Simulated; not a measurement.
# Y2Ge2Al6Ag4S8, a composed functional: a self-consistent calculation at fixed positions

Program: an electronic-structure code (development build), plane waves with its own PAW datasets. The cell is a stack of two films. It was generated, and needn't be a real material.

## Input

Lengths are in Å, energies in eV and positions fractional. Keys for the starting density, mixing and convergence are left out.

```yaml
crystal:
  lattice:
    - [5.655267, -0.051869, -0.064206]
    - [-0.052629, 5.742739, -0.078626]
    - [-0.166869, -0.201396, 14.537253]
  atoms:
    - { symbol: "Y", position: [0.838502, 0.020262, 0.116829] }
    - { symbol: "Y", position: [0.159602, 0.509268, 0.220159] }
    - { symbol: Ge, position: [0.315554, 0.021984, 0.192776] }
    - { symbol: Ge, position: [0.690782, 0.519972, 0.132014] }
    - { symbol: Al, position: [0.350924, 0.270251, 0.036008] }
    - { symbol: Al, position: [0.355546, 0.764258, 0.041056] }
    - { symbol: Ag, position: [0.984339, 0.162601, 0.314497] }
    - { symbol: Ag, position: [0.488123, 0.641886, 0.658415] }
    - { symbol: Ag, position: [0.998195, 0.657361, 0.476755] }
    - { symbol: Ag, position: [0.477627, 0.159643, 0.821931] }
    - { symbol: Al, position: [0.486639, 0.639688, 0.30957] }
    - { symbol: Al, position: [0.977243, 0.166017, 0.660295] }
    - { symbol: Al, position: [0.495897, 0.150135, 0.480681] }
    - { symbol: Al, position: [0.985472, 0.668243, 0.830455] }
    - { symbol: S, position: [0.73483, 0.958843, 0.566185] }
    - { symbol: S, position: [0.231809, 0.455621, 0.920854] }
    - { symbol: S, position: [0.681952, 0.38457, 0.391198] }
    - { symbol: S, position: [0.193336, 0.911525, 0.74725] }
    - { symbol: S, position: [0.229698, 0.358623, 0.571745] }
    - { symbol: S, position: [0.718586, 0.84334, 0.918127] }
    - { symbol: S, position: [0.296579, 0.90677, 0.401751] }
    - { symbol: S, position: [0.773012, 0.421214, 0.749911] }
kpoints:
  mp_grid: { grid: [3, 3, 2], shift: [0.0, 0.0, 0.0] }
magnetization:
  spin_polarized: false
scf:
  occupations: { method: fermi_dirac }
  lower_state_search: "off"
hamiltonian:
  pseudopotentials: { kind: paw }
  xc: { exchange: r2scan, correlation: pbesol }
basis:
  ecutwfc: 500
```

## Result

- Free energy: -57333.7866 eV per cell, -2606.0812 eV per atom (its zero depends on the PAW datasets)
- Energy extrapolated to zero smearing: -57333.6915 eV per cell
- Valence electrons: 192
- k-points at the start of the run: 10
- Spin: not polarised

Electrons near each atom are the smooth valence density's integral over a sphere (radii in Å: Y 1.40, Ge 1.40, Al 1.40, Ag 1.40, S 1.32). The spheres may overlap, only waves up to 11 Å⁻¹ are summed, and the values aren't ionic charges.

| Atom | Electrons |
|---|---|
| Y 1 | 8.78 |
| Y 2 | 9.15 |
| Ge 3 | 13.01 |
| Ge 4 | 12.98 |
| Al 5 | 2.24 |
| Al 6 | 1.94 |
| Ag 7 | 18.19 |
| Ag 8 | 18.07 |
| Ag 9 | 18.02 |
| Ag 10 | 18.11 |
| Al 11 | 2.48 |
| Al 12 | 2.44 |
| Al 13 | 2.82 |
| Al 14 | 2.61 |
| S 15 | 5.59 |
| S 16 | 5.59 |
| S 17 | 5.63 |
| S 18 | 5.61 |
| S 19 | 5.55 |
| S 20 | 5.40 |
| S 21 | 5.65 |
| S 22 | 5.64 |

Long-wave Fourier components of the smooth valence density, as its integral over the cell times exp(-iG·r), in electrons:

| h k l | d, Å | Re | Im |
|---|---|---|---|
| 0 0 1 | 14.530 | -12.0 | -12.3 |
| 0 0 2 | 7.265 | -25.0 | -8.23 |
| 0 1 0 | 5.740 | -2.39 | -2.25 |
| 1 0 0 | 5.653 | -3.96 | -4.24 |
| 0 1 -1 | 5.390 | 20.2 | -7.77 |
| 1 0 -1 | 5.311 | -18.2 | 40.2 |
| 0 1 1 | 5.289 | 0.67 | -20.9 |
| 1 0 1 | 5.228 | -20.2 | -31.5 |
| 0 0 3 | 4.843 | -24.7 | -4.72 |
| 0 1 -2 | 4.566 | -34.2 | 8.78 |
| 1 0 -2 | 4.513 | 8.89 | -3.84 |
| 0 1 2 | 4.444 | 8.62 | 37.9 |
| 1 0 2 | 4.412 | 20.8 | 27.7 |
| 1 -1 0 | 4.066 | 1.45 | -8.86 |

This state isn't known to be the ground state.
